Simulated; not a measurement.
# Si6V10, a composed functional: a self-consistent calculation at fixed positions

Program: an electronic-structure code (development build), plane waves with its own PAW datasets. The cell is disordered. It was generated, and needn't be a real material.

## Input

Lengths are in Å, energies in eV and positions fractional. Keys for the starting density, mixing and convergence are left out.

```yaml
crystal:
  lattice:
    - [5.541823, 0.184517, -0.436928]
    - [-0.428357, 6.322856, 0.391159]
    - [-0.339661, 0.794691, 6.776161]
  atoms:
    - { symbol: Si, position: [0.8546, 0.559072, 0.63013] }
    - { symbol: Si, position: [0.528296, 0.488232, 0.031524] }
    - { symbol: Si, position: [0.430232, 0.165187, 0.021473] }
    - { symbol: Si, position: [0.359861, 0.350126, 0.726114] }
    - { symbol: Si, position: [0.778653, 0.028229, 0.098654] }
    - { symbol: Si, position: [0.4808, 0.806693, 0.075474] }
    - { symbol: V, position: [0.254209, 0.706178, 0.589951] }
    - { symbol: V, position: [0.640617, 0.867655, 0.420007] }
    - { symbol: V, position: [0.899916, 0.598762, 0.280417] }
    - { symbol: V, position: [0.985859, 0.362868, 0.003754] }
    - { symbol: V, position: [0.478694, 0.440538, 0.390361] }
    - { symbol: V, position: [0.72326, 0.159547, 0.742145] }
    - { symbol: V, position: [0.166062, 0.008356, 0.784909] }
    - { symbol: V, position: [0.18242, 0.944354, 0.234862] }
    - { symbol: V, position: [0.806186, 0.752111, 0.892849] }
    - { symbol: V, position: [0.960151, 0.188163, 0.426301] }
kpoints:
  mp_grid: { grid: [3, 3, 3], shift: [0.0, 0.5, 0.0] }
magnetization:
  spin_polarized: false
scf:
  occupations: { method: fermi_dirac }
  lower_state_search: "off"
hamiltonian:
  pseudopotentials: { kind: paw }
  xc: { exchange: r2scan, correlation: pbe }
basis:
  ecutwfc: 500
```

## Result

- Free energy: -32993.9528 eV per cell, -2062.1221 eV per atom (its zero depends on the PAW datasets)
- Energy extrapolated to zero smearing: -32993.7044 eV per cell
- Valence electrons: 154
- k-points at the start of the run: 14
- Spin: not polarised

Electrons near each atom are the smooth valence density's integral over a sphere (radii in Å: Si 1.40, V 1.40). The spheres may overlap, only waves up to 11 Å⁻¹ are summed, and the values aren't ionic charges.

| Atom | Electrons |
|---|---|
| Si 1 | 3.79 |
| Si 2 | 4.16 |
| Si 3 | 4.63 |
| Si 4 | 4.10 |
| Si 5 | 4.49 |
| Si 6 | 4.37 |
| V 7 | 12.28 |
| V 8 | 12.32 |
| V 9 | 12.39 |
| V 10 | 12.17 |
| V 11 | 12.11 |
| V 12 | 12.43 |
| V 13 | 12.37 |
| V 14 | 12.50 |
| V 15 | 12.59 |
| V 16 | 12.09 |

Long-wave Fourier components of the smooth valence density, as its integral over the cell times exp(-iG·r), in electrons:

| h k l | d, Å | Re | Im |
|---|---|---|---|
| 0 0 1 | 6.672 | -9.14 | -3.97 |
| 0 1 0 | 6.244 | 8.12 | 6.07 |
| 1 0 0 | 5.519 | 17.3 | 9.88 |
| 0 1 1 | 5.024 | 7.42 | 4.86 |
| 1 0 -1 | 4.524 | 11.2 | 5.63 |
| 0 1 -1 | 4.203 | -4.25 | -14.4 |
| 1 -1 0 | 4.171 | 1.54 | -0.75 |
| 1 1 0 | 4.100 | 6.61 | -12.5 |
| 1 0 1 | 4.024 | 11.7 | 3.48 |
| 1 -1 -1 | 3.922 | 5.09 | -6.54 |
| 1 1 1 | 3.538 | -28.0 | 2.31 |
| 1 1 -1 | 3.450 | -9.09 | -14.1 |
| 0 0 2 | 3.336 | -4.86 | 22.9 |
| 1 -1 1 | 3.246 | -2.46 | -17.7 |

This state isn't known to be the ground state.
